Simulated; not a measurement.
# LuSn3, a composed functional: a self-consistent calculation at fixed positions

Program: an electronic-structure code (development build), plane waves with its own PAW datasets. The cell is a known structure type with other elements put in, then strained and with its atoms displaced. It was generated, and needn't be a real material.

## Input

Lengths are in Å, energies in eV and positions fractional. Keys for the starting density, mixing and convergence are left out.

```yaml
crystal:
  lattice:
    - [4.495462, -0.001114, 0.000598]
    - [-0.001114, 4.496058, -0.000443]
    - [0.000598, -0.000443, 4.495381]
  atoms:
    - { symbol: Lu, position: [0.005788, 0.026888, 0.990539] }
    - { symbol: Sn, position: [0.941024, 0.532784, 0.592127] }
    - { symbol: Sn, position: [0.510243, 0.076101, 0.455536] }
    - { symbol: Sn, position: [0.554921, 0.547268, 0.042887] }
kpoints:
  mp_grid: { grid: [4, 4, 4], shift: [0.0, 0.0, 0.0] }
magnetization:
  spin_polarized: false
scf:
  occupations: { method: fermi_dirac, width: 0.0531 }
  lower_state_search: "off"
hamiltonian:
  pseudopotentials: { kind: paw }
  xc:
    exchange: { pbe: { weight: 1.0, kappa: 0.695, mu: 0.1963 } }
    correlation: lda
basis:
  ecutwfc: 420
```

## Result

- Free energy: -32957.0470 eV per cell, -8239.2618 eV per atom (its zero depends on the PAW datasets)
- Energy extrapolated to zero smearing: -32957.0354 eV per cell
- Valence electrons: 67
- k-points at the start of the run: 36
- Spin: not polarised

Electrons near each atom are the smooth valence density's integral over a sphere (radii in Å: Lu 1.40, Sn 1.40). The spheres may overlap, only waves up to 11 Å⁻¹ are summed, and the values aren't ionic charges.

| Atom | Electrons |
|---|---|
| Lu 1 | 23.03 |
| Sn 2 | 12.52 |
| Sn 3 | 12.45 |
| Sn 4 | 12.52 |

Long-wave Fourier components of the smooth valence density, as the integral over the cell of the density times exp(-iG·r), in electrons:

| h k l | d, Å | Re | Im |
|---|---|---|---|
| 0 1 0 | 4.496 | 9.16 | -3.05 |
| 1 0 0 | 4.495 | 9.87 | 7.41 |
| 0 0 1 | 4.495 | 11.7 | 1.32 |
| 1 -1 0 | 3.180 | 11.1 | -6.19 |
| 0 1 -1 | 3.179 | 10.4 | 5.26 |
| 1 0 1 | 3.179 | 10.7 | 9.07 |
| 0 1 1 | 3.179 | 7.99 | -1.67 |
| 1 0 -1 | 3.178 | 12.1 | -10.9 |
| 1 1 0 | 3.178 | 8.38 | -5.69 |
| 1 -1 1 | 2.596 | 34.8 | 5.32 |
| 1 -1 -1 | 2.596 | 32.5 | 10.2 |
| 1 1 1 | 2.595 | 33.2 | -12.6 |
| 1 1 -1 | 2.595 | 31.8 | -7.07 |
| 0 2 0 | 2.248 | 27.2 | -15.4 |

This state isn't known to be the ground state.
